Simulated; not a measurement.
# Fe4C4O12, PBE: a self-consistent calculation at fixed positions

Program: an electronic-structure code (development build), plane waves with its own PAW datasets. The cell matches entry 9015828 of the Crystallography Open Database, at 1.026 times its volume per atom.

## Input

Lengths are in Å, energies in eV and positions fractional. Keys for the starting density, mixing and convergence are left out.

```yaml
crystal:
  lattice:
    - [2.27814669, 1.31528431, 4.52368936]
    - [-4.55629338, 2.63056862, 9.04737871]
    - [0.0, -2.6305787, 4.52368936]
  atoms:
    - { symbol: Fe, position: [0.0, 0.0, 0.0], spin: 4.0 }
    - { symbol: Fe, position: [0.0, 0.5, 0.0], spin: 4.0 }
    - { symbol: Fe, position: [0.5, 0.25, 0.5], spin: -4.0 }
    - { symbol: Fe, position: [0.5, 0.75, 0.5], spin: -4.0 }
    - { symbol: C, position: [0.25, 0.125, 0.25] }
    - { symbol: C, position: [0.25, 0.625, 0.25] }
    - { symbol: C, position: [0.75, 0.375, 0.75] }
    - { symbol: C, position: [0.75, 0.875, 0.75] }
    - { symbol: O, position: [0.528, 0.486, 0.25] }
    - { symbol: O, position: [0.528, 0.986, 0.25] }
    - { symbol: O, position: [0.25, 0.264, 0.972] }
    - { symbol: O, position: [0.25, 0.764, 0.972] }
    - { symbol: O, position: [0.972, 0.125, 0.528] }
    - { symbol: O, position: [0.972, 0.625, 0.528] }
    - { symbol: O, position: [0.472, 0.014, 0.75] }
    - { symbol: O, position: [0.472, 0.514, 0.75] }
    - { symbol: O, position: [0.75, 0.236, 0.028] }
    - { symbol: O, position: [0.75, 0.736, 0.028] }
    - { symbol: O, position: [0.028, 0.375, 0.472] }
    - { symbol: O, position: [0.028, 0.875, 0.472] }
kpoints:
  mp_grid: { grid: [5, 3, 5], shift: [0.0, 0.5, 0.0] }
magnetization:
  spin_polarized: true
scf:
  occupations: { method: fermi_dirac }
hamiltonian:
  pseudopotentials: { kind: paw }
  xc: pbe
total_charge: 2
basis:
  ecutwfc: 420
```

## Result

- Free energy: -25750.4452 eV per cell, -1287.5223 eV per atom (its zero depends on the PAW datasets)
- Energy extrapolated to zero smearing: -25750.2138 eV per cell
- Valence electrons: 150
- k-points at the start of the run: 38
- Spin: collinear
- Total spin moment of the cell: about 0.1 μB

Electrons near each atom are the smooth valence density's integral over a sphere (radii in Å: Fe 1.40, C 1.06, O 0.95). The spheres may overlap, only waves up to 11 Å⁻¹ are summed, and the values aren't ionic charges. The spin moments are the program's own, from other spheres that don't overlap.

| Atom | Electrons | Spin moment, μB |
|---|---|---|
| Fe 1 | 15.80 | 3.51 |
| Fe 2 | 15.80 | 3.51 |
| Fe 3 | 15.80 | -3.50 |
| Fe 4 | 15.80 | -3.50 |
| C 5 | 6.16 | 0.00 |
| C 6 | 6.16 | 0.00 |
| C 7 | 6.16 | 0.00 |
| C 8 | 6.16 | 0.00 |
| O 9 | 6.03 | 0.00 |
| O 10 | 6.03 | 0.00 |
| O 11 | 6.03 | 0.00 |
| O 12 | 6.03 | 0.00 |
| O 13 | 6.03 | 0.00 |
| O 14 | 6.03 | 0.00 |
| O 15 | 6.03 | 0.00 |
| O 16 | 6.03 | 0.00 |
| O 17 | 6.03 | 0.00 |
| O 18 | 6.03 | 0.00 |
| O 19 | 6.03 | 0.00 |
| O 20 | 6.03 | 0.00 |

Long-wave Fourier components of the smooth valence density, as its integral over the cell times exp(-iG·r), in electrons:

| h k l | d, Å | Re | Im |
|---|---|---|---|
| 1 0 1 | 3.411 | 26.4 | 0.00 |
| 0 2 1 | 3.411 | 26.4 | 0.00 |
| 1 2 0 | 3.411 | 26.4 | 0.00 |
| 1 2 2 | 2.573 | 58.0 | 0.00 |
| 2 2 1 | 2.573 | 57.9 | 0.00 |
| 1 4 1 | 2.573 | 57.9 | 0.00 |
| 1 -2 0 | 2.278 | 24.7 | 0.00 |
| 1 0 -1 | 2.278 | 24.7 | 0.00 |
| 0 2 -1 | 2.278 | 24.7 | 0.00 |
| 2 4 2 | 2.262 | -10.4 | 0.00 |
| 2 0 1 | 2.035 | -28.8 | 0.00 |
| 0 4 1 | 2.035 | 28.8 | 0.00 |
| 1 0 2 | 2.035 | 28.8 | 0.00 |
| 0 2 2 | 2.035 | -28.8 | 0.00 |

This state isn't known to be the ground state.
